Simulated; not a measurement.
# N2Ge2Ca6, revPBE with spin-orbit coupling: a self-consistent calculation at fixed positions

Program: an electronic-structure code (development build), plane waves with its own PAW datasets. The cell is strained, with displaced atoms. It was generated, and needn't be a real material.

## Input

Lengths are in Å, energies in eV and positions fractional. Keys for the starting density, mixing and convergence are left out.

```yaml
crystal:
  lattice:
    - [9.45528, 0.129284, -0.129009]
    - [0.064642, 4.99347, -0.014444]
    - [-0.064505, -0.014444, 4.795109]
  atoms:
    - { symbol: "N", position: [0.241202, 0.52578, 0.436768] }
    - { symbol: "N", position: [0.738786, 0.564008, 0.495909] }
    - { symbol: Ge, position: [0.995036, 0.998245, 0.988831] }
    - { symbol: Ge, position: [0.51934, 0.972646, 0.965192] }
    - { symbol: Ca, position: [0.993135, 0.541952, 0.484384] }
    - { symbol: Ca, position: [0.506569, 0.528622, 0.542778] }
    - { symbol: Ca, position: [0.26205, 0.017618, 0.513148] }
    - { symbol: Ca, position: [0.73625, 0.024155, 0.473846] }
    - { symbol: Ca, position: [0.223207, 0.541201, 0.98673] }
    - { symbol: Ca, position: [0.728855, 0.470848, 0.023381] }
kpoints:
  mp_grid: { grid: [2, 4, 4], shift: [0.0, 0.0, 0.0] }
magnetization:
  noncollinear: true
  spin_orbit: true
scf:
  occupations: { method: fermi_dirac }
hamiltonian:
  pseudopotentials: { kind: paw_fr }
  xc: revpbe
basis:
  ecutwfc: 420
```

## Result

- Free energy: -20294.5477 eV per cell, -2029.4548 eV per atom (its zero depends on the PAW datasets)
- Energy extrapolated to zero smearing: -20294.4609 eV per cell
- Valence electrons: 98
- k-points at the start of the run: 20
- Spin: spinor wavefunctions, with every site's spin moment under 0.01 μB

Electrons near each atom are the smooth valence density's integral over a sphere (radii in Å: N 1.02, Ge 1.40, Ca 1.40). The spheres may overlap, only waves up to 11 Å⁻¹ are summed, and the values aren't ionic charges.

| Atom | Electrons |
|---|---|
| N 1 | 4.75 |
| N 2 | 4.79 |
| Ge 3 | 12.73 |
| Ge 4 | 12.80 |
| Ca 5 | 8.57 |
| Ca 6 | 8.63 |
| Ca 7 | 8.46 |
| Ca 8 | 8.55 |
| Ca 9 | 8.63 |
| Ca 10 | 8.59 |

Long-wave Fourier components of the smooth valence density, as its integral over the cell times exp(-iG·r), in electrons:

| h k l | d, Å | Re | Im |
|---|---|---|---|
| 1 0 0 | 9.450 | -1.17 | 2.87 |
| 0 1 0 | 4.992 | 0.39 | 6.76 |
| 0 0 1 | 4.794 | -0.01 | 1.71 |
| 2 0 0 | 4.725 | 0.18 | -7.92 |
| 1 1 0 | 4.463 | 1.08 | 0.60 |
| 1 -1 0 | 4.367 | -3.01 | 1.99 |
| 1 0 -1 | 4.322 | 0.17 | 4.95 |
| 1 0 1 | 4.229 | 2.96 | -3.22 |
| 2 1 0 | 3.478 | 16.2 | 6.21 |
| 0 1 -1 | 3.467 | 16.0 | -4.39 |
| 0 1 1 | 3.448 | 14.7 | 2.54 |
| 2 0 -1 | 3.412 | 15.8 | -10.9 |
| 2 -1 0 | 3.387 | 14.3 | -1.01 |
| 2 0 1 | 3.321 | 15.9 | 2.04 |

This state isn't known to be the ground state.
